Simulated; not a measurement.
# AsTm, r2SCAN: a self-consistent calculation at fixed positions

Program: an electronic-structure code (development build), plane waves with its own PAW datasets. The cell is a known structure type with other elements put in, then strained and with its atoms displaced. It was generated, and needn't be a real material.

## Input

Lengths are in Å, energies in eV and positions fractional. Keys for the starting density, mixing and convergence are left out.

```yaml
crystal:
  lattice:
    - [-0.056719, 2.943575, 2.932798]
    - [2.892536, -0.022452, 2.898532]
    - [2.881797, 2.89857, -0.011714]
  atoms:
    - { symbol: As, position: [0.022578, 0.943931, 0.014956] }
    - { symbol: Tm, position: [0.502063, 0.528254, 0.491385] }
kpoints:
  mp_grid: { grid: [5, 5, 5], shift: [0.5, 0.0, 0.0] }
magnetization:
  spin_polarized: false
scf:
  occupations: { method: gaussian, width: 0.1124 }
  lower_state_search: standard
hamiltonian:
  pseudopotentials: { kind: paw }
  xc: r2scan
basis:
  ecutwfc: 500
```

## Result

- Free energy: -17789.1095 eV per cell, -8894.5548 eV per atom (its zero depends on the PAW datasets)
- Energy extrapolated to zero smearing: -17789.0606 eV per cell
- Valence electrons: 38
- k-points at the start of the run: 63
- Spin: not polarised

Electrons near each atom are the smooth valence density's integral over a sphere (radii in Å: As 1.40, Tm 1.40). The spheres may overlap, only waves up to 11 Å⁻¹ are summed, and the values aren't ionic charges.

| Atom | Electrons |
|---|---|
| As 1 | 14.24 |
| Tm 2 | 20.82 |

Long-wave Fourier components of the smooth valence density, as its integral over the cell times exp(-iG·r), in electrons:

| h k l | d, Å | Re | Im |
|---|---|---|---|
| 1 0 0 | 3.428 | -5.96 | -1.35 |
| 0 1 0 | 3.374 | -6.24 | 6.75 |
| 0 0 1 | 3.358 | -5.84 | -1.94 |
| 1 1 1 | 3.340 | -5.73 | 3.54 |
| 1 0 1 | 2.932 | 25.2 | -1.70 |
| 1 1 0 | 2.921 | 24.9 | -0.84 |
| 0 1 1 | 2.915 | 24.9 | 0.65 |
| 1 -1 0 | 2.091 | 18.5 | -1.54 |
| 1 0 -1 | 2.080 | 19.4 | -1.16 |
| 2 1 1 | 2.077 | 19.3 | -1.98 |
| 0 1 -1 | 2.062 | 18.3 | 0.42 |
| 1 2 1 | 2.047 | 17.8 | -0.38 |
| 1 1 2 | 2.044 | 19.1 | -0.81 |
| 2 0 1 | 1.784 | -4.51 | -2.59 |

This state isn't known to be the ground state.
